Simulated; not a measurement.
# GaSrSnH, r2SCAN: a self-consistent calculation at fixed positions

Program: an electronic-structure code (development build), plane waves with its own PAW datasets. The cell is a known structure type with other elements put in, at an estimated volume. It was generated, and needn't be a real material.

## Input

Lengths are in Å, energies in eV and positions fractional. Keys for the starting density, mixing and convergence are left out.

```yaml
crystal:
  lattice:
    - [2.241781, 3.882874, 0.0]
    - [-2.241781, 3.882874, 0.0]
    - [0.0, 0.0, 5.398451]
  atoms:
    - { symbol: Ga, position: [0.6667, 0.6666, 0.5506] }
    - { symbol: Sr, position: [0.0, 0.0, 0.0] }
    - { symbol: Sn, position: [0.3333, 0.3334, 0.4463] }
    - { symbol: H, position: [0.6667, 0.6666, 0.883] }
kpoints:
  mp_grid: { grid: [5, 5, 4], shift: [0.0, 0.0, 0.5] }
magnetization:
  spin_polarized: false
scf:
  occupations: { method: fermi_dirac }
  lower_state_search: "off"
hamiltonian:
  pseudopotentials: { kind: paw }
  xc: r2scan
basis:
  ecutwfc: 500
```

## Result

- Free energy: -13402.0291 eV per cell, -3350.5073 eV per atom (its zero depends on the PAW datasets)
- Energy extrapolated to zero smearing: -13402.0280 eV per cell
- Valence electrons: 38
- k-points at the start of the run: 30
- Spin: not polarised

Electrons near each atom are the smooth valence density's integral over a sphere (radii in Å: Ga 1.40, Sr 1.40, Sn 1.40, H 0.66). The spheres may overlap, only waves up to 11 Å⁻¹ are summed, and the values aren't ionic charges.

| Atom | Electrons |
|---|---|
| Ga 1 | 12.13 |
| Sr 2 | 7.93 |
| Sn 3 | 12.42 |
| H 4 | 0.66 |

Long-wave Fourier components of the smooth valence density, as its integral over the cell times exp(-iG·r), in electrons:

| h k l | d, Å | Re | Im |
|---|---|---|---|
| 0 0 1 | 5.399 | -13.7 | 0.31 |
| 0 1 0 | 3.883 | -4.68 | 0.98 |
| 1 0 0 | 3.883 | -4.67 | 0.98 |
| 1 1 0 | 3.883 | -4.67 | -0.98 |
| 0 1 1 | 3.152 | 7.58 | -0.50 |
| 0 1 -1 | 3.152 | 18.5 | 0.05 |
| 1 0 1 | 3.152 | 7.57 | -0.50 |
| 1 0 -1 | 3.152 | 18.5 | 0.05 |
| 1 1 1 | 3.152 | 18.5 | -0.05 |
| 1 1 -1 | 3.152 | 7.57 | 0.50 |
| 0 0 2 | 2.699 | 16.7 | 0.17 |
| 1 -1 0 | 2.242 | 17.0 | 0.00 |
| 1 2 0 | 2.242 | 17.0 | 0.00 |
| 2 1 0 | 2.242 | 17.0 | 0.00 |

This state isn't known to be the ground state.
